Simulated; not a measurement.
# Ge2Y2Au2, PBE: a self-consistent calculation at fixed positions

Program: an electronic-structure code (development build), plane waves with its own PAW datasets. The cell is a known structure type with other elements put in, then strained and with its atoms displaced. It was generated, and needn't be a real material.

## Input

Lengths are in Å, energies in eV and positions fractional. Keys for the starting density, mixing and convergence are left out.

```yaml
crystal:
  lattice:
    - [2.133521, 3.719671, -0.014216]
    - [-2.206775, 3.761964, -0.035521]
    - [0.033885, -0.045671, 6.839776]
  atoms:
    - { symbol: Ge, position: [0.643095, 0.685531, 0.478722] }
    - { symbol: Ge, position: [0.288549, 0.388578, 0.973318] }
    - { symbol: "Y", position: [0.970026, 0.997758, 0.25839] }
    - { symbol: "Y", position: [0.027703, 0.00595, 0.723135] }
    - { symbol: Au, position: [0.631114, 0.69384, 0.087451] }
    - { symbol: Au, position: [0.396269, 0.284797, 0.57832] }
kpoints:
  mp_grid: { grid: [5, 5, 3], shift: [0.0, 0.0, 0.5] }
magnetization:
  spin_polarized: false
scf:
  occupations: { method: fermi_dirac }
  lower_state_search: "off"
hamiltonian:
  pseudopotentials: { kind: paw }
  xc: pbe
basis:
  ecutwfc: 420
```

## Result

- Free energy: -42588.7527 eV per cell, -7098.1255 eV per atom (its zero depends on the PAW datasets)
- Energy extrapolated to zero smearing: -42588.7367 eV per cell
- Valence electrons: 88
- k-points at the start of the run: 38
- Spin: not polarised

Electrons near each atom are the smooth valence density's integral over a sphere (radii in Å: Ge 1.40, Y 1.40, Au 1.40). The spheres may overlap, only waves up to 11 Å⁻¹ are summed, and the values aren't ionic charges.

| Atom | Electrons |
|---|---|
| Ge 1 | 13.42 |
| Ge 2 | 13.18 |
| Y 3 | 9.14 |
| Y 4 | 9.22 |
| Au 5 | 18.20 |
| Au 6 | 18.31 |

Long-wave Fourier components of the smooth valence density, as the integral over the cell of the density times exp(-iG·r), in electrons:

| h k l | d, Å | Re | Im |
|---|---|---|---|
| 0 0 1 | 6.839 | -2.57 | -0.55 |
| 0 1 0 | 3.786 | -7.08 | 2.35 |
| 1 1 0 | 3.740 | -9.08 | 0.32 |
| 1 0 0 | 3.722 | -16.7 | -0.18 |
| 0 0 2 | 3.420 | 21.1 | -17.6 |
| 0 1 -1 | 3.333 | -21.2 | 5.18 |
| 1 1 -1 | 3.300 | 10.5 | -1.93 |
| 0 1 1 | 3.291 | 8.38 | 5.38 |
| 1 0 1 | 3.272 | 17.4 | -2.83 |
| 1 0 -1 | 3.267 | -9.11 | -3.08 |
| 1 1 1 | 3.263 | -12.7 | -1.27 |
| 0 1 -2 | 2.557 | -20.6 | 0.71 |
| 1 1 -2 | 2.540 | -18.7 | -3.14 |
| 1 0 2 | 2.520 | -20.3 | 7.80 |

This state isn't known to be the ground state.
